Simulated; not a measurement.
# W, a composed functional: a self-consistent calculation at fixed positions

Program: an electronic-structure code (development build), plane waves with its own PAW datasets. The system is an isolated atom, molecule or cluster in a periodic box.

## Input

Lengths are in Å, energies in eV and positions fractional. Keys for the starting density, mixing and convergence are left out.

```yaml
crystal:
  lattice:
    - [8.897074, 0.0, 0.0]
    - [0.0, 8.883949, 0.0]
    - [0.0, 0.0, 8.785826]
  atoms:
    - { symbol: W, position: [0.5, 0.5, 0.5], spin: 4.0 }
kpoints:
  mp_grid: { grid: [1, 1, 1], shift: [0.0, 0.0, 0.0] }
magnetization:
  spin_polarized: true
scf:
  occupations: { method: fermi_dirac }
hamiltonian:
  pseudopotentials: { kind: paw }
  xc: { exchange: { slater: 0.28, pbe: 0.72 }, correlation: pbesol }
basis:
  ecutwfc: 420
```

## Result

- Free energy: -10294.7852 eV per cell, -10294.7852 eV per atom (its zero depends on the PAW datasets)
- Energy extrapolated to zero smearing: -10294.7839 eV per cell
- Valence electrons: 14
- k-points at the start of the run: 1
- Spin: collinear
- Total spin moment of the cell: about 6.0 μB

Electrons near each atom are the smooth valence density's integral over a sphere (radii in Å: W 1.40). The spheres may overlap, only waves up to 11 Å⁻¹ are summed, and the values aren't ionic charges. The spin moments are the program's own, from other spheres that don't overlap.

| Atom | Electrons | Spin moment, μB |
|---|---|---|
| W 1 | 12.05 | 5.99 |

Long-wave Fourier components of the smooth valence density, as its integral over the cell times exp(-iG·r), in electrons:

| h k l | d, Å | Re | Im |
|---|---|---|---|
| 1 0 0 | 8.897 | -12.8 | 0.00 |
| 0 1 0 | 8.884 | -12.8 | 0.00 |
| 0 0 1 | 8.786 | -12.8 | 0.00 |
| 1 1 0 | 6.287 | 11.8 | 0.00 |
| 1 -1 0 | 6.287 | 11.8 | 0.00 |
| 1 0 1 | 6.252 | 11.8 | 0.00 |
| 1 0 -1 | 6.252 | 11.8 | 0.00 |
| 0 1 1 | 6.247 | 11.8 | 0.00 |
| 0 1 -1 | 6.247 | 11.8 | 0.00 |
| 1 1 1 | 5.113 | -10.9 | 0.00 |
| 1 1 -1 | 5.113 | -10.9 | 0.00 |
| 1 -1 1 | 5.113 | -10.9 | 0.00 |
| 1 -1 -1 | 5.113 | -10.9 | 0.00 |
| 2 0 0 | 4.449 | 10.2 | 0.00 |

This state isn't known to be the ground state.
